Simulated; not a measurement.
# Si2Cu4Mg2Se7, PBE: a self-consistent calculation at fixed positions

Program: an electronic-structure code (development build), plane waves with its own PAW datasets. The cell is a crystal's, with a point defect. It was generated, and needn't be a real material.

## Input

Lengths are in Å, energies in eV and positions fractional. Keys for the starting density, mixing and convergence are left out.

```yaml
crystal:
  lattice:
    - [7.795631, 0.046335, -0.035517]
    - [0.0396, 6.838244, 0.082766]
    - [-0.02906, 0.079234, 6.339737]
  atoms:
    - { symbol: Si, position: [0.001778, 0.324127, 0.002975] }
    - { symbol: Si, position: [0.503884, 0.679733, 0.501153] }
    - { symbol: Cu, position: [0.259614, 0.182085, 0.491812] }
    - { symbol: Cu, position: [0.241255, 0.820768, 0.991647] }
    - { symbol: Cu, position: [0.745329, 0.178976, 0.496177] }
    - { symbol: Cu, position: [0.749588, 0.821848, 0.002036] }
    - { symbol: Mg, position: [0.003228, 0.659563, 0.501501] }
    - { symbol: Mg, position: [0.50441, 0.349251, 0.995114] }
    - { symbol: Se, position: [0.2354, 0.157356, 0.118035] }
    - { symbol: Se, position: [0.266815, 0.84143, 0.62843] }
    - { symbol: Se, position: [0.761607, 0.160976, 0.115892] }
    - { symbol: Se, position: [0.002779, 0.302496, 0.651968] }
    - { symbol: Se, position: [0.500347, 0.699208, 0.152398] }
    - { symbol: Se, position: [0.001701, 0.643084, 0.117004] }
    - { symbol: Se, position: [0.498577, 0.35703, 0.610836] }
kpoints:
  mp_grid: { grid: [3, 3, 3], shift: [0.0, 0.0, 0.0] }
magnetization:
  spin_polarized: false
scf:
  occupations: { method: fermi_dirac }
  lower_state_search: "off"
hamiltonian:
  pseudopotentials: { kind: paw }
  xc: pbe
basis:
  ecutwfc: 420
```

## Result

- Free energy: -69908.1816 eV per cell, -4660.5454 eV per atom (its zero depends on the PAW datasets)
- Energy extrapolated to zero smearing: -69908.1797 eV per cell
- Valence electrons: 216
- k-points at the start of the run: 14
- Spin: not polarised

Electrons near each atom are the smooth valence density's integral over a sphere (radii in Å: Si 1.40, Cu 1.40, Mg 1.40, Se 1.40). The spheres may overlap, only waves up to 11 Å⁻¹ are summed, and the values aren't ionic charges.

| Atom | Electrons |
|---|---|
| Si 1 | 3.70 |
| Si 2 | 3.49 |
| Cu 3 | 18.67 |
| Cu 4 | 18.72 |
| Cu 5 | 18.44 |
| Cu 6 | 18.46 |
| Mg 7 | 8.95 |
| Mg 8 | 9.10 |
| Se 9 | 15.24 |
| Se 10 | 15.26 |
| Se 11 | 15.22 |
| Se 12 | 15.26 |
| Se 13 | 15.33 |
| Se 14 | 15.26 |
| Se 15 | 15.30 |

Long-wave Fourier components of the smooth valence density, as its integral over the cell times exp(-iG·r), in electrons:

| h k l | d, Å | Re | Im |
|---|---|---|---|
| 1 0 0 | 7.795 | 0.09 | -15.3 |
| 0 1 0 | 6.836 | 14.0 | -12.1 |
| 0 0 1 | 6.338 | 11.0 | -9.67 |
| 1 1 0 | 5.170 | 12.1 | -3.16 |
| 1 -1 0 | 5.110 | -11.2 | -11.1 |
| 1 0 -1 | 4.940 | -12.5 | 8.30 |
| 1 0 1 | 4.895 | 8.45 | 11.6 |
| 0 1 1 | 4.706 | 15.7 | 44.3 |
| 0 1 -1 | 4.592 | -3.69 | 53.6 |
| 1 1 1 | 4.031 | 0.26 | 14.2 |
| 1 -1 -1 | 4.027 | 3.63 | 11.8 |
| 1 1 -1 | 3.982 | -8.84 | -8.57 |
| 1 -1 1 | 3.931 | 14.3 | -0.40 |
| 2 0 0 | 3.897 | -31.9 | -0.29 |

This state isn't known to be the ground state.
